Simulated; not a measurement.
# Tb4, PBE: a self-consistent calculation at fixed positions

Program: an electronic-structure code (development build), plane waves with its own PAW datasets. The cell is strained, with displaced atoms. It was generated, and needn't be a real material.

## Input

Lengths are in Å, energies in eV and positions fractional. Keys for the starting density, mixing and convergence are left out.

```yaml
crystal:
  lattice:
    - [5.385174, 3.131397, 0.016347]
    - [-1.781102, 3.107225, -0.044868]
    - [0.04831, -0.053882, 5.676475]
  atoms:
    - { symbol: Tb, position: [0.184035, 0.471285, 0.220998] }
    - { symbol: Tb, position: [0.69409, 0.005502, 0.277958] }
    - { symbol: Tb, position: [0.350362, 0.962109, 0.740918] }
    - { symbol: Tb, position: [0.871056, 0.471125, 0.760252] }
kpoints:
  mp_grid: { grid: [3, 5, 3], shift: [0.0, 0.0, 0.0] }
magnetization:
  spin_polarized: false
scf:
  occupations: { method: fermi_dirac }
  lower_state_search: "off"
hamiltonian:
  pseudopotentials: { kind: paw }
  xc: pbe
basis:
  ecutwfc: 420
```

## Result

- Free energy: -39754.9684 eV per cell, -9938.7421 eV per atom (its zero depends on the PAW datasets)
- Energy extrapolated to zero smearing: -39753.3966 eV per cell
- Valence electrons: 76
- k-points at the start of the run: 23
- Spin: not polarised

Electrons near each atom are the smooth valence density's integral over a sphere (radii in Å: Tb 1.40). The spheres may overlap, only waves up to 11 Å⁻¹ are summed, and the values aren't ionic charges.

| Atom | Electrons |
|---|---|
| Tb 1 | 16.92 |
| Tb 2 | 16.90 |
| Tb 3 | 16.90 |
| Tb 4 | 16.92 |

Long-wave Fourier components of the smooth valence density, as its integral over the cell times exp(-iG·r), in electrons:

| h k l | d, Å | Re | Im |
|---|---|---|---|
| 1 0 0 | 6.229 | 2.65 | -1.00 |
| 0 0 1 | 5.675 | 0.23 | 0.46 |
| 1 0 1 | 4.206 | 4.60 | -2.81 |
| 1 0 -1 | 4.184 | 1.49 | -4.01 |
| 0 1 0 | 3.581 | 0.04 | -2.08 |
| 2 0 0 | 3.115 | -21.3 | 6.75 |
| 1 1 0 | 3.113 | -21.4 | 0.21 |
| 1 -1 0 | 3.096 | -25.9 | 7.89 |
| 0 1 -1 | 3.063 | -2.44 | -0.27 |
| 0 1 1 | 2.995 | -8.56 | -0.93 |
| 0 0 2 | 2.837 | -42.9 | 0.03 |
| 1 1 -1 | 2.751 | -38.7 | 0.58 |
| 1 -1 1 | 2.746 | 33.8 | -10.4 |
| 2 0 1 | 2.737 | -35.5 | 11.4 |

This state isn't known to be the ground state.
